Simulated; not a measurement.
# FeSnRu2, PBEsol: a self-consistent calculation at fixed positions

Program: an electronic-structure code (development build), plane waves with its own PAW datasets. The cell matches entry 1523355 of the Crystallography Open Database, at 1.048 times its volume per atom.

## Input

Lengths are in Å, energies in eV and positions fractional. Keys for the starting density, mixing and convergence are left out.

```yaml
crystal:
  lattice:
    - [0.0, 3.150075, 3.150075]
    - [3.150075, 0.0, 3.150075]
    - [3.150075, 3.150075, 0.0]
  atoms:
    - { symbol: Fe, position: [0.0, 0.0, 0.0] }
    - { symbol: Sn, position: [0.5, 0.5, 0.5] }
    - { symbol: Ru, position: [0.25, 0.25, 0.25] }
    - { symbol: Ru, position: [0.75, 0.75, 0.75] }
kpoints:
  mp_grid: { grid: [5, 5, 5], shift: [0.0, 0.0, 0.0] }
magnetization:
  spin_polarized: false
scf:
  occupations: { method: fermi_dirac }
  lower_state_search: "off"
hamiltonian:
  pseudopotentials: { kind: paw }
  xc: pbesol
basis:
  ecutwfc: 420
```

## Result

- Free energy: -22030.3374 eV per cell, -5507.5844 eV per atom (its zero depends on the PAW datasets)
- Energy extrapolated to zero smearing: -22030.1894 eV per cell
- Valence electrons: 62
- k-points at the start of the run: 10
- Spin: not polarised

Electrons near each atom are the smooth valence density's integral over a sphere (radii in Å: Fe 1.40, Sn 1.40, Ru 1.40). The spheres may overlap, only waves up to 11 Å⁻¹ are summed, and the values aren't ionic charges.

| Atom | Electrons |
|---|---|
| Fe 1 | 15.58 |
| Sn 2 | 12.57 |
| Ru 3 | 15.09 |
| Ru 4 | 15.09 |

Long-wave Fourier components of the smooth valence density, as its integral over the cell times exp(-iG·r), in electrons:

| h k l | d, Å | Re | Im |
|---|---|---|---|
| 0 0 1 | 3.637 | 3.16 | 0.00 |
| 0 1 0 | 3.637 | 3.16 | 0.00 |
| 1 0 0 | 3.637 | 3.16 | 0.00 |
| 1 1 1 | 3.637 | 3.16 | 0.00 |
| 0 1 1 | 3.150 | 0.10 | 0.00 |
| 1 0 1 | 3.150 | 0.10 | 0.00 |
| 1 1 0 | 3.150 | 0.10 | 0.00 |
| 0 1 -1 | 2.227 | 28.8 | 0.00 |
| 1 0 -1 | 2.227 | 28.8 | 0.00 |
| 1 1 2 | 2.227 | 28.8 | 0.00 |
| 1 2 1 | 2.227 | 28.8 | 0.00 |
| 1 -1 0 | 2.227 | 28.8 | 0.00 |
| 2 1 1 | 2.227 | 28.8 | 0.00 |
| 0 1 2 | 1.900 | 3.09 | 0.00 |

This state isn't known to be the ground state.
